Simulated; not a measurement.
# Se2Na4, PBE: a self-consistent calculation at fixed positions

Program: an electronic-structure code (development build), plane waves with its own PAW datasets. The cell is strained, with displaced atoms. It was generated, and needn't be a real material.

## Input

Lengths are in Å, energies in eV and positions fractional. Keys for the starting density, mixing and convergence are left out.

```yaml
crystal:
  lattice:
    - [-3.308757, 6.5908, 3.521074]
    - [3.511144, 0.050172, 3.623117]
    - [3.446809, 3.307173, 0.114506]
  atoms:
    - { symbol: Se, position: [0.009408, 0.007486, 0.972774] }
    - { symbol: Se, position: [0.481171, 0.457039, 0.02317] }
    - { symbol: Na, position: [0.150503, 0.394347, 0.331818] }
    - { symbol: Na, position: [0.645854, 0.811131, 0.214535] }
    - { symbol: Na, position: [0.342967, 0.081758, 0.74523] }
    - { symbol: Na, position: [0.859553, 0.655062, 0.769489] }
kpoints:
  mp_grid: { grid: [3, 4, 5], shift: [0.0, 0.0, 0.0] }
magnetization:
  spin_polarized: false
scf:
  occupations: { method: fermi_dirac, width: 0.015 }
  lower_state_search: "off"
hamiltonian:
  pseudopotentials: { kind: paw }
  xc: pbe
total_charge: 1
basis:
  ecutwfc: 420
```

## Result

- Free energy: -16891.8136 eV per cell, -2815.3023 eV per atom (its zero depends on the PAW datasets)
- Energy extrapolated to zero smearing: -16891.8098 eV per cell
- Valence electrons: 67
- k-points at the start of the run: 31
- Spin: not polarised

Electrons near each atom are the smooth valence density's integral over a sphere (radii in Å: Se 1.40, Na 1.40). The spheres may overlap, only waves up to 11 Å⁻¹ are summed, and the values aren't ionic charges.

| Atom | Electrons |
|---|---|
| Se 1 | 14.92 |
| Se 2 | 14.87 |
| Na 3 | 8.41 |
| Na 4 | 8.22 |
| Na 5 | 8.34 |
| Na 6 | 8.22 |

Long-wave Fourier components of the smooth valence density, as its integral over the cell times exp(-iG·r), in electrons:

| h k l | d, Å | Re | Im |
|---|---|---|---|
| 1 0 0 | 7.782 | 0.60 | -3.37 |
| 0 1 0 | 4.252 | -0.30 | 0.70 |
| 0 1 1 | 4.199 | 3.09 | 9.38 |
| 1 1 1 | 4.042 | 29.1 | 1.93 |
| 1 0 1 | 3.982 | -1.48 | 8.08 |
| 1 -1 0 | 3.962 | 30.9 | -2.78 |
| 2 0 0 | 3.891 | 16.4 | 1.37 |
| 0 0 1 | 3.872 | 23.6 | 1.39 |
| 1 1 0 | 3.537 | -3.81 | 0.78 |
| 1 -1 -1 | 3.425 | -1.22 | -2.71 |
| 2 0 1 | 3.288 | -1.60 | 3.65 |
| 2 1 1 | 3.182 | 2.10 | -16.0 |
| 1 0 -1 | 3.111 | -3.03 | -1.90 |
| 2 -1 0 | 3.084 | -0.24 | 3.91 |

This state isn't known to be the ground state.
